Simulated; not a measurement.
# Cs2MoCl6, r2SCAN: a self-consistent calculation at fixed positions

Program: an electronic-structure code (development build), plane waves with its own PAW datasets. The cell is strained, with displaced atoms. It was generated, and needn't be a real material.

## Input

Lengths are in Å, energies in eV and positions fractional. Keys for the starting density, mixing and convergence are left out.

```yaml
crystal:
  lattice:
    - [-0.044455, 5.216337, 4.910532]
    - [5.304425, -0.105393, 4.97147]
    - [5.096752, 5.069602, 0.102281]
  atoms:
    - { symbol: Cs, position: [0.239383, 0.260405, 0.26342] }
    - { symbol: Cs, position: [0.749628, 0.743825, 0.749945] }
    - { symbol: Mo, position: [0.000958, 0.004801, 0.012762] }
    - { symbol: Cl, position: [0.228557, 0.763118, 0.239859] }
    - { symbol: Cl, position: [0.238665, 0.774019, 0.759925] }
    - { symbol: Cl, position: [0.768555, 0.222304, 0.777952] }
    - { symbol: Cl, position: [0.770879, 0.232511, 0.225145] }
    - { symbol: Cl, position: [0.246076, 0.241053, 0.763837] }
    - { symbol: Cl, position: [0.759858, 0.750433, 0.242318] }
kpoints:
  mp_grid: { grid: [3, 3, 3], shift: [0.5, 0.5, 0.5] }
magnetization:
  spin_polarized: false
scf:
  occupations: { method: methfessel_paxton, width: 0.0174 }
  lower_state_search: "off"
hamiltonian:
  pseudopotentials: { kind: paw }
  xc: r2scan
basis:
  ecutwfc: 500
```

## Result

- Free energy: -22855.2596 eV per cell, -2539.4733 eV per atom (its zero depends on the PAW datasets)
- Energy extrapolated to zero smearing: -22855.2594 eV per cell
- Valence electrons: 74
- k-points at the start of the run: 14
- Spin: not polarised

Electrons near each atom are the smooth valence density's integral over a sphere (radii in Å: Cs 1.40, Mo 1.40, Cl 1.28). The spheres may overlap, only waves up to 11 Å⁻¹ are summed, and the values aren't ionic charges.

| Atom | Electrons |
|---|---|
| Cs 1 | 6.69 |
| Cs 2 | 6.69 |
| Mo 3 | 12.52 |
| Cl 4 | 6.26 |
| Cl 5 | 6.22 |
| Cl 6 | 6.24 |
| Cl 7 | 6.28 |
| Cl 8 | 6.25 |
| Cl 9 | 6.23 |

Long-wave Fourier components of the smooth valence density, as the integral over the cell of the density times exp(-iG·r), in electrons:

| h k l | d, Å | Re | Im |
|---|---|---|---|
| 0 1 0 | 6.022 | 14.4 | -0.22 |
| 1 0 0 | 5.925 | 15.2 | -0.10 |
| 1 1 1 | 5.872 | 15.3 | -1.24 |
| 0 0 1 | 5.712 | 14.3 | -0.85 |
| 0 1 1 | 5.216 | 10.6 | -0.88 |
| 1 0 1 | 5.191 | 10.6 | -0.59 |
| 1 1 0 | 4.888 | 10.2 | -0.68 |
| 1 -1 0 | 3.772 | 9.16 | 0.64 |
| 1 2 1 | 3.626 | 8.50 | -1.15 |
| 1 1 2 | 3.593 | 8.48 | -2.40 |
| 2 1 1 | 3.575 | 8.39 | -1.08 |
| 0 1 -1 | 3.542 | 8.41 | -1.15 |
| 1 0 -1 | 3.510 | 8.16 | 2.43 |
| 0 2 1 | 3.194 | 7.12 | -1.21 |

This state isn't known to be the ground state.
